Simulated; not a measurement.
# F2Ba2O2Pd, r2SCAN: a self-consistent calculation at fixed positions

Program: an electronic-structure code (development build), plane waves with its own PAW datasets. The cell is a slab in vacuum. It was generated, and needn't be a real material.

## Input

Lengths are in Å, energies in eV and positions fractional. Keys for the starting density, mixing and convergence are left out.

```yaml
crystal:
  lattice:
    - [7.567766, 0.0, 0.0]
    - [1.100803, 3.837375, 0.0]
    - [0.0, 0.0, 15.854374]
  atoms:
    - { symbol: F, position: [0.496266, 0.766489, 0.034369] }
    - { symbol: F, position: [0.590714, 0.18892, 0.171049] }
    - { symbol: Ba, position: [0.317291, 0.320214, 0.080021] }
    - { symbol: Ba, position: [0.819319, 0.560501, 0.145971] }
    - { symbol: O, position: [0.182281, 0.387204, 0.218145] }
    - { symbol: O, position: [0.06697, 0.961836, 0.109856] }
    - { symbol: Pd, position: [0.152291, 0.95841, 0.225348] }
kpoints:
  mp_grid: { grid: [3, 5, 1], shift: [0.5, 0.5, 0.0] }
magnetization:
  spin_polarized: false
scf:
  occupations: { method: gaussian, width: 0.0128 }
  lower_state_search: "off"
hamiltonian:
  pseudopotentials: { kind: paw }
  xc: r2scan
basis:
  ecutwfc: 500
```

## Result

- Free energy: -21676.4114 eV per cell, -3096.6302 eV per atom (its zero depends on the PAW datasets)
- Energy extrapolated to zero smearing: -21676.4114 eV per cell
- Valence electrons: 64
- k-points at the start of the run: 8
- Spin: not polarised

Electrons near each atom are the smooth valence density's integral over a sphere (radii in Å: F 0.96, Ba 1.40, O 0.95, Pd 1.40). The spheres may overlap, only waves up to 11 Å⁻¹ are summed, and the values aren't ionic charges.

| Atom | Electrons |
|---|---|
| F 1 | 6.74 |
| F 2 | 6.73 |
| Ba 3 | 7.50 |
| Ba 4 | 7.36 |
| O 5 | 5.75 |
| O 6 | 5.64 |
| Pd 7 | 17.72 |

Long-wave Fourier components of the smooth valence density, as the integral over the cell of the density times exp(-iG·r), in electrons:

| h k l | d, Å | Re | Im |
|---|---|---|---|
| 0 0 1 | 15.854 | 32.8 | -46.9 |
| 0 0 2 | 7.927 | -15.5 | -36.9 |
| 1 0 0 | 7.274 | 4.60 | -17.8 |
| 1 0 1 | 6.612 | -18.8 | -14.8 |
| 1 0 -1 | 6.612 | 10.3 | 4.22 |
| 1 0 2 | 5.360 | -19.5 | 7.61 |
| 1 0 -2 | 5.360 | -10.3 | 10.9 |
| 0 0 3 | 5.285 | -19.9 | 0.60 |
| 1 0 3 | 4.276 | -0.62 | 10.0 |
| 1 0 -3 | 4.276 | -18.3 | -9.17 |
| 0 0 4 | 3.964 | 4.76 | 8.61 |
| 1 1 0 | 3.862 | 4.62 | -7.00 |
| 0 1 0 | 3.837 | 10.4 | -0.95 |
| 1 1 1 | 3.752 | -3.85 | -8.95 |

This state isn't known to be the ground state.
